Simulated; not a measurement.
# HfSn3, r2SCAN: a self-consistent calculation at fixed positions

Program: an electronic-structure code (development build), plane waves with its own PAW datasets. The cell is a known structure type with other elements put in, then strained and with its atoms displaced. It was generated, and needn't be a real material.

## Input

Lengths are in Å, energies in eV and positions fractional. Keys for the starting density, mixing and convergence are left out.

```yaml
crystal:
  lattice:
    - [4.615541, 0.016347, 0.021141]
    - [0.016347, 4.618965, 0.000275]
    - [0.021141, 0.000275, 4.626066]
  atoms:
    - { symbol: Hf, position: [0.022386, 0.035956, 0.968568] }
    - { symbol: Sn, position: [0.014345, 0.541246, 0.40756] }
    - { symbol: Sn, position: [0.44223, 0.006559, 0.466546] }
    - { symbol: Sn, position: [0.535853, 0.519655, 0.001968] }
kpoints:
  mp_grid: { grid: [4, 4, 4], shift: [0.0, 0.0, 0.5] }
magnetization:
  spin_polarized: false
scf:
  occupations: { method: gaussian, width: 0.1311 }
  lower_state_search: "off"
hamiltonian:
  pseudopotentials: { kind: paw }
  xc: r2scan
basis:
  ecutwfc: 500
```

## Result

- Free energy: -33847.8746 eV per cell, -8461.9687 eV per atom (its zero depends on the PAW datasets)
- Energy extrapolated to zero smearing: -33847.8598 eV per cell
- Valence electrons: 68
- k-points at the start of the run: 32
- Spin: not polarised

Electrons near each atom are the smooth valence density's integral over a sphere (radii in Å: Hf 1.40, Sn 1.40). The spheres may overlap, only waves up to 11 Å⁻¹ are summed, and the values aren't ionic charges.

| Atom | Electrons |
|---|---|
| Hf 1 | 23.77 |
| Sn 2 | 12.31 |
| Sn 3 | 12.29 |
| Sn 4 | 12.27 |

Long-wave Fourier components of the smooth valence density, as its integral over the cell times exp(-iG·r), in electrons:

| h k l | d, Å | Re | Im |
|---|---|---|---|
| 0 0 1 | 4.626 | 12.2 | -4.12 |
| 0 1 0 | 4.619 | 10.5 | -1.16 |
| 1 0 0 | 4.615 | 11.3 | -5.42 |
| 1 0 1 | 3.282 | 9.31 | 3.63 |
| 1 1 0 | 3.276 | 8.66 | -9.35 |
| 0 1 1 | 3.269 | 9.18 | 1.92 |
| 0 1 -1 | 3.268 | 5.26 | -10.8 |
| 1 -1 0 | 3.253 | 10.1 | -4.29 |
| 1 0 -1 | 3.252 | 10.4 | 2.58 |
| 1 1 1 | 2.682 | 36.1 | 0.09 |
| 1 -1 1 | 2.669 | 33.9 | 12.8 |
| 1 1 -1 | 2.666 | 31.9 | -15.9 |
| 1 -1 -1 | 2.653 | 36.7 | -3.93 |
| 0 0 2 | 2.313 | 27.4 | 13.5 |

This state isn't known to be the ground state.
